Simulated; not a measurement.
# PdRb2Br6, r2SCAN: a self-consistent calculation at fixed positions

Program: an electronic-structure code (development build), plane waves with its own PAW datasets. The cell is a slab in vacuum. It was generated, and needn't be a real material.

## Input

Lengths are in Å, energies in eV and positions fractional. Keys for the starting density, mixing and convergence are left out.

```yaml
crystal:
  lattice:
    - [6.968333, 0.0, 0.0]
    - [-0.024038, -10.269104, 0.0]
    - [0.0, 0.0, 12.32279]
  atoms:
    - { symbol: Pd, position: [0.607733, 0.385869, 0.227035] }
    - { symbol: Rb, position: [0.105882, 0.622019, 0.219995] }
    - { symbol: Rb, position: [0.161934, 0.126412, 0.233887] }
    - { symbol: Br, position: [0.861149, 0.373022, 0.068229] }
    - { symbol: Br, position: [0.375382, 0.890572, 0.081079] }
    - { symbol: Br, position: [0.891041, 0.888489, 0.079692] }
    - { symbol: Br, position: [0.359067, 0.374852, 0.065389] }
    - { symbol: Br, position: [0.617327, 0.630993, 0.215291] }
    - { symbol: Br, position: [0.650642, 0.109905, 0.207061] }
kpoints:
  mp_grid: { grid: [3, 2, 1], shift: [0.5, 0.0, 0.0] }
magnetization:
  spin_polarized: false
scf:
  occupations: { method: gaussian, width: 0.0725 }
  lower_state_search: "off"
hamiltonian:
  pseudopotentials: { kind: paw }
  xc: r2scan
basis:
  ecutwfc: 500
```

## Result

- Free energy: -30304.1026 eV per cell, -3367.1225 eV per atom (its zero depends on the PAW datasets)
- Energy extrapolated to zero smearing: -30304.0910 eV per cell
- Valence electrons: 78
- k-points at the start of the run: 4
- Spin: not polarised

Electrons near each atom are the smooth valence density's integral over a sphere (radii in Å: Pd 1.40, Rb 1.40, Br 1.40). The spheres may overlap, only waves up to 11 Å⁻¹ are summed, and the values aren't ionic charges.

| Atom | Electrons |
|---|---|
| Pd 1 | 16.95 |
| Rb 2 | 7.44 |
| Rb 3 | 7.44 |
| Br 4 | 5.94 |
| Br 5 | 5.87 |
| Br 6 | 5.87 |
| Br 7 | 5.95 |
| Br 8 | 6.04 |
| Br 9 | 5.96 |

Long-wave Fourier components of the smooth valence density, as its integral over the cell times exp(-iG·r), in electrons:

| h k l | d, Å | Re | Im |
|---|---|---|---|
| 0 0 1 | 12.323 | 32.5 | -58.6 |
| 0 1 0 | 10.269 | -11.5 | -11.7 |
| 0 1 1 | 7.889 | -11.7 | 8.59 |
| 0 1 -1 | 7.889 | 8.63 | -13.3 |
| 1 0 0 | 6.968 | -10.7 | 8.00 |
| 0 0 2 | 6.161 | -25.4 | -32.4 |
| 1 0 1 | 6.066 | 6.00 | 11.8 |
| 1 0 -1 | 6.066 | -9.45 | -8.79 |
| 1 -1 0 | 5.772 | 2.80 | -16.3 |
| 1 1 0 | 5.760 | 14.0 | 0.66 |
| 0 1 2 | 5.283 | 7.88 | 10.3 |
| 0 1 -2 | 5.283 | 12.3 | 5.69 |
| 1 -1 1 | 5.227 | -15.8 | -5.18 |
| 1 -1 -1 | 5.227 | 15.2 | 0.20 |

This state isn't known to be the ground state.
